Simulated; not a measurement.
# Ni6TiO8, PBE +U: a self-consistent calculation at fixed positions

Program: an electronic-structure code (development build), plane waves with its own PAW datasets. The cell is a known structure type with other elements put in, at an estimated volume. It was generated, and needn't be a real material.

## Input

Lengths are in Å, energies in eV and positions fractional. Keys for the starting density, mixing and convergence are left out.

```yaml
crystal:
  lattice:
    - [0.0, 4.22015052, 4.22015052]
    - [4.22015052, 0.0, 4.22015052]
    - [4.22015052, 4.22015052, 0.0]
  atoms:
    - { symbol: Ni, position: [0.5, 0.0, 0.0], spin: 2.0 }
    - { symbol: Ni, position: [0.5, 0.0, 0.5], spin: 2.0 }
    - { symbol: Ni, position: [0.0, 0.5, 0.5], spin: 2.0 }
    - { symbol: Ni, position: [0.0, 0.5, 0.0], spin: 2.0 }
    - { symbol: Ni, position: [0.5, 0.5, 0.0], spin: 2.0 }
    - { symbol: Ni, position: [0.0, 0.0, 0.5], spin: 2.0 }
    - { symbol: Ti, position: [0.0, 0.0, 0.0], spin: 1.0 }
    - { symbol: O, position: [0.25, 0.25, 0.25] }
    - { symbol: O, position: [0.75, 0.75, 0.75] }
    - { symbol: O, position: [0.769, 0.231, 0.231] }
    - { symbol: O, position: [0.231, 0.769, 0.231] }
    - { symbol: O, position: [0.231, 0.769, 0.769] }
    - { symbol: O, position: [0.769, 0.231, 0.769] }
    - { symbol: O, position: [0.231, 0.231, 0.769] }
    - { symbol: O, position: [0.769, 0.769, 0.231] }
kpoints:
  mp_grid: { grid: [4, 4, 4], shift: [0.0, 0.0, 0.0] }
magnetization:
  spin_polarized: true
scf:
  occupations: { method: fermi_dirac }
hamiltonian:
  pseudopotentials: { kind: paw }
  xc: pbe
  hubbard:
    projectors: all-electron-ortho-atomic
    sites: [{ species: Ni, l: d, u_eff: 3.48 }]
basis:
  ecutwfc: 420
```

## Result

- Free energy: -42069.3881 eV per cell, -2804.6259 eV per atom (its zero depends on the PAW datasets)
- Energy extrapolated to zero smearing: -42069.3881 eV per cell
- Valence electrons: 168
- k-points at the start of the run: 36 (the crystal's symmetry wasn't imposed)
- Spin: collinear
- Total spin moment of the cell: about 0.0 μB

Electrons near each atom are the smooth valence density's integral over a sphere (radii in Å: Ni 1.38, Ti 1.40, O 0.95). The spheres may overlap, only waves up to 11 Å⁻¹ are summed, and the values aren't ionic charges. The spin moments are the program's own, from other spheres that don't overlap.

| Atom | Electrons | Spin moment, μB |
|---|---|---|
| Ni 1 | 17.49 | 1.59 |
| Ni 2 | 17.49 | -1.59 |
| Ni 3 | 17.49 | -1.59 |
| Ni 4 | 17.49 | 1.59 |
| Ni 5 | 17.49 | -1.59 |
| Ni 6 | 17.49 | 1.59 |
| Ti 7 | 12.14 | 0.00 |
| O 8 | 5.68 | 0.00 |
| O 9 | 5.68 | 0.00 |
| O 10 | 5.72 | 0.00 |
| O 11 | 5.72 | 0.00 |
| O 12 | 5.72 | 0.00 |
| O 13 | 5.72 | 0.00 |
| O 14 | 5.72 | 0.00 |
| O 15 | 5.72 | 0.00 |

Long-wave Fourier components of the smooth valence density, as its integral over the cell times exp(-iG·r), in electrons:

| h k l | d, Å | Re | Im |
|---|---|---|---|
| 0 0 1 | 4.873 | 13.3 | 0.00 |
| 0 1 0 | 4.873 | 13.3 | 0.00 |
| 1 0 0 | 4.873 | 13.3 | 0.00 |
| 1 1 1 | 4.873 | 13.3 | 0.00 |
| 0 1 1 | 4.220 | -21.2 | 0.00 |
| 1 0 1 | 4.220 | -21.2 | 0.00 |
| 1 1 0 | 4.220 | -21.2 | 0.00 |
| 0 1 -1 | 2.984 | -19.1 | 0.00 |
| 1 0 -1 | 2.984 | -19.1 | 0.00 |
| 1 1 2 | 2.984 | -19.1 | 0.00 |
| 1 2 1 | 2.984 | -19.1 | 0.00 |
| 1 -1 0 | 2.984 | -19.1 | 0.00 |
| 2 1 1 | 2.984 | -19.1 | 0.00 |
| 0 1 2 | 2.545 | 5.34 | 0.00 |

This state isn't known to be the ground state.
